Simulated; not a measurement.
# PrO6C3H3, PBE: a self-consistent calculation at fixed positions

Program: an electronic-structure code (development build), plane waves with its own PAW datasets. The cell is strained, with displaced atoms. It was generated, and needn't be a real material.

## Input

Lengths are in Å, energies in eV and positions fractional. Keys for the starting density, mixing and convergence are left out.

```yaml
crystal:
  lattice:
    - [5.233493, 2.972691, 1.265776]
    - [-5.139339, 2.801421, 1.284263]
    - [-0.101248, -5.825921, 1.391969]
  atoms:
    - { symbol: Pr, position: [0.47981, 0.471579, 0.479553] }
    - { symbol: O, position: [0.404421, 0.38784, 0.778004] }
    - { symbol: O, position: [0.786334, 0.396706, 0.382434] }
    - { symbol: O, position: [0.356082, 0.763298, 0.37357] }
    - { symbol: O, position: [0.064741, 0.066664, 0.817458] }
    - { symbol: O, position: [0.803894, 0.068081, 0.065655] }
    - { symbol: O, position: [0.101425, 0.835512, 0.096257] }
    - { symbol: C, position: [0.090261, 0.085932, 0.629938] }
    - { symbol: C, position: [0.644145, 0.093807, 0.099661] }
    - { symbol: C, position: [0.091559, 0.628649, 0.090015] }
    - { symbol: H, position: [0.845937, 0.85835, 0.331802] }
    - { symbol: H, position: [0.316077, 0.857343, 0.841702] }
    - { symbol: H, position: [0.891213, 0.350747, 0.870978] }
kpoints:
  mp_grid: { grid: [5, 5, 5], shift: [0.0, 0.0, 0.5] }
magnetization:
  spin_polarized: false
scf:
  occupations: { method: fermi_dirac }
  lower_state_search: "off"
hamiltonian:
  pseudopotentials: { kind: paw }
  xc: pbe
basis:
  ecutwfc: 420
```

## Result

- Free energy: -11140.2455 eV per cell, -856.9420 eV per atom (its zero depends on the PAW datasets)
- Energy extrapolated to zero smearing: -11139.9951 eV per cell
- Valence electrons: 64
- k-points at the start of the run: 63
- Spin: not polarised

Electrons near each atom are the smooth valence density's integral over a sphere (radii in Å: Pr 1.40, O 0.95, C 1.06, H 0.66). The spheres may overlap, only waves up to 11 Å⁻¹ are summed, and the values aren't ionic charges.

| Atom | Electrons |
|---|---|
| Pr 1 | 10.50 |
| O 2 | 5.88 |
| O 3 | 5.89 |
| O 4 | 6.06 |
| O 5 | 6.03 |
| O 6 | 6.18 |
| O 7 | 6.13 |
| C 8 | 5.33 |
| C 9 | 5.77 |
| C 10 | 6.15 |
| H 11 | 0.89 |
| H 12 | 0.78 |
| H 13 | 1.00 |

Long-wave Fourier components of the smooth valence density, as its integral over the cell times exp(-iG·r), in electrons:

| h k l | d, Å | Re | Im |
|---|---|---|---|
| 1 -1 0 | 5.184 | 6.68 | -1.29 |
| 1 0 -1 | 5.139 | 7.85 | 1.08 |
| 0 1 -1 | 4.994 | 7.62 | -0.17 |
| 0 0 1 | 3.627 | 0.27 | -3.65 |
| 1 0 0 | 3.591 | 0.43 | -3.31 |
| 0 1 0 | 3.581 | 0.25 | -2.57 |
| 2 -1 -1 | 3.014 | -7.89 | -1.56 |
| 1 -1 -1 | 2.995 | -4.21 | -14.0 |
| 1 -1 1 | 2.949 | -4.77 | 16.1 |
| 1 -2 1 | 2.927 | -7.66 | 0.75 |
| 1 1 -2 | 2.902 | -8.83 | 0.96 |
| 1 1 -1 | 2.884 | -3.45 | 12.9 |
| 2 -2 0 | 2.592 | 13.3 | -1.12 |
| 1 0 -2 | 2.580 | -2.35 | 11.1 |

This state isn't known to be the ground state.
